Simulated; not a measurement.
# Cs2N2O6, r2SCANh: a self-consistent calculation at fixed positions

Program: an electronic-structure code (development build), plane waves with its own PAW datasets. The cell is strained, with displaced atoms. It was generated, and needn't be a real material.

## Input

Lengths are in Å, energies in eV and positions fractional. Keys for the starting density, mixing and convergence are left out.

```yaml
crystal:
  lattice:
    - [5.736876, -0.008163, 0.003832]
    - [-0.007192, 5.019643, -0.000597]
    - [0.003268, -0.000578, 4.87252]
  atoms:
    - { symbol: Cs, position: [0.017815, 0.507044, 0.584515] }
    - { symbol: Cs, position: [0.497509, 0.969539, 0.411829] }
    - { symbol: "N", position: [0.015135, 0.993093, 0.011163] }
    - { symbol: "N", position: [0.497012, 0.52468, 0.990506] }
    - { symbol: O, position: [0.203141, 0.986449, 0.876421] }
    - { symbol: O, position: [0.790798, 0.007437, 0.862297] }
    - { symbol: O, position: [0.688247, 0.506102, 0.126397] }
    - { symbol: O, position: [0.306771, 0.496747, 0.122102] }
    - { symbol: O, position: [0.998112, 0.990735, 0.251107] }
    - { symbol: O, position: [0.529961, 0.508479, 0.772467] }
kpoints:
  mp_grid: { grid: [2, 2, 2], shift: [0, 0, 0] }
magnetization:
  spin_polarized: false
scf:
  occupations: { method: fermi_dirac }
hamiltonian:
  pseudopotentials: { kind: paw }
  xc: r2scanh
basis:
  ecutwfc: 500
```

## Result

The hybrid ran on the mesh above. Its free energy and density were then corrected to a 3×4×4 mesh, by adding the change that an r2SCAN run showed between the two meshes.

- Free energy: -15543.4471 eV per cell, -1554.3447 eV per atom (its zero depends on the PAW datasets)
- Valence electrons: 64
- k-points at the start of the run: 8
- Spin: not polarised

Electrons near each atom are the smooth valence density's integral over a sphere (radii in Å: Cs 1.40, N 1.02, O 0.95). The spheres may overlap, only waves up to 11 Å⁻¹ are summed, and the values aren't ionic charges.

| Atom | Electrons |
|---|---|
| Cs 1 | 6.75 |
| Cs 2 | 6.76 |
| N 3 | 6.46 |
| N 4 | 7.35 |
| O 5 | 5.97 |
| O 6 | 5.65 |
| O 7 | 5.99 |
| O 8 | 6.00 |
| O 9 | 6.17 |
| O 10 | 6.47 |

Long-wave Fourier components of the smooth valence density, as the integral over the cell of the density times exp(-iG·r), in electrons:

| h k l | d, Å | Re | Im |
|---|---|---|---|
| 1 0 0 | 5.737 | -0.99 | -0.07 |
| 0 1 0 | 5.020 | -0.14 | 3.07 |
| 0 0 1 | 4.872 | 13.8 | 0.05 |
| 1 -1 0 | 3.783 | 14.0 | 0.40 |
| 1 1 0 | 3.772 | 14.7 | -1.52 |
| 1 0 1 | 3.716 | -2.41 | -1.21 |
| 1 0 -1 | 3.711 | -0.48 | 1.02 |
| 0 1 -1 | 3.497 | -1.17 | 0.20 |
| 0 1 1 | 3.496 | -0.62 | -0.02 |
| 1 -1 1 | 2.990 | 15.1 | -1.86 |
| 1 -1 -1 | 2.987 | 14.7 | 0.40 |
| 1 1 1 | 2.984 | 15.7 | -0.72 |
| 1 1 -1 | 2.982 | 14.9 | -0.58 |
| 2 0 0 | 2.868 | 5.14 | -2.85 |

This state isn't known to be the ground state.
